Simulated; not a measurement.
# Pr2Ag4, PBE: a self-consistent calculation at fixed positions

Program: an electronic-structure code (development build), plane waves with its own PAW datasets. The cell matches entry 1509705 of the Crystallography Open Database, at 1.015 times its volume per atom.

## Input

Lengths are in Å, energies in eV and positions fractional. Keys for the starting density, mixing and convergence are left out.

```yaml
crystal:
  lattice:
    - [4.80025936, 0.0, 0.0]
    - [-2.40012968, 4.15714318, 0.0]
    - [0.0, 0.0, 13.80087126]
  atoms:
    - { symbol: Pr, position: [0.0, 0.0, 0.0], spin: 2.0 }
    - { symbol: Pr, position: [0.0, 0.0, 0.5], spin: -2.0 }
    - { symbol: Ag, position: [0.3333, 0.6667, 0.25] }
    - { symbol: Ag, position: [0.3333, 0.6667, 0.75] }
    - { symbol: Ag, position: [0.6666, 0.3333, 0.25] }
    - { symbol: Ag, position: [0.6666, 0.3333, 0.75] }
kpoints:
  mp_grid: { grid: [4, 4, 2], shift: [0.0, 0.0, 0.5] }
magnetization:
  spin_polarized: true
scf:
  occupations: { method: fermi_dirac, width: 0.0175 }
hamiltonian:
  pseudopotentials: { kind: paw }
  xc: pbe
basis:
  ecutwfc: 420
```

## Result

- Free energy: -44226.9670 eV per cell, -7371.1612 eV per atom (its zero depends on the PAW datasets)
- Energy extrapolated to zero smearing: -44226.9553 eV per cell
- Valence electrons: 102
- k-points at the start of the run: 16 (the crystal's symmetry wasn't imposed)
- Spin: collinear
- Total spin moment of the cell: about 0.0 μB

Electrons near each atom are the smooth valence density's integral over a sphere (radii in Å: Pr 1.40, Ag 1.40). The spheres may overlap, only waves up to 11 Å⁻¹ are summed, and the values aren't ionic charges. The spin moments are the program's own, from other spheres that don't overlap.

| Atom | Electrons | Spin moment, μB |
|---|---|---|
| Pr 1 | 10.31 | 2.92 |
| Pr 2 | 10.31 | -2.92 |
| Ag 3 | 17.93 | 0.00 |
| Ag 4 | 17.93 | 0.00 |
| Ag 5 | 17.93 | 0.00 |
| Ag 6 | 17.93 | 0.00 |

Long-wave Fourier components of the smooth valence density, as its integral over the cell times exp(-iG·r), in electrons:

| h k l | d, Å | Re | Im |
|---|---|---|---|
| 0 0 2 | 6.900 | -48.8 | 0.00 |
| 1 0 0 | 4.157 | -14.6 | -0.01 |
| 1 -1 0 | 4.157 | -14.6 | -0.01 |
| 0 1 0 | 4.157 | -14.6 | 0.00 |
| 1 0 2 | 3.561 | 41.9 | 0.01 |
| 1 0 -2 | 3.561 | 41.9 | 0.01 |
| 1 -1 2 | 3.561 | 41.9 | 0.01 |
| 1 -1 -2 | 3.561 | 41.9 | 0.01 |
| 0 1 2 | 3.561 | 41.9 | 0.00 |
| 0 1 -2 | 3.561 | 41.9 | 0.00 |
| 0 0 4 | 3.450 | 68.9 | 0.00 |
| 1 0 4 | 2.655 | -13.0 | -0.01 |
| 1 0 -4 | 2.655 | -13.0 | -0.01 |
| 1 -1 4 | 2.655 | -13.0 | -0.01 |

This state isn't known to be the ground state. An open f shell has many self-consistent states, and a run often ends in a higher one.
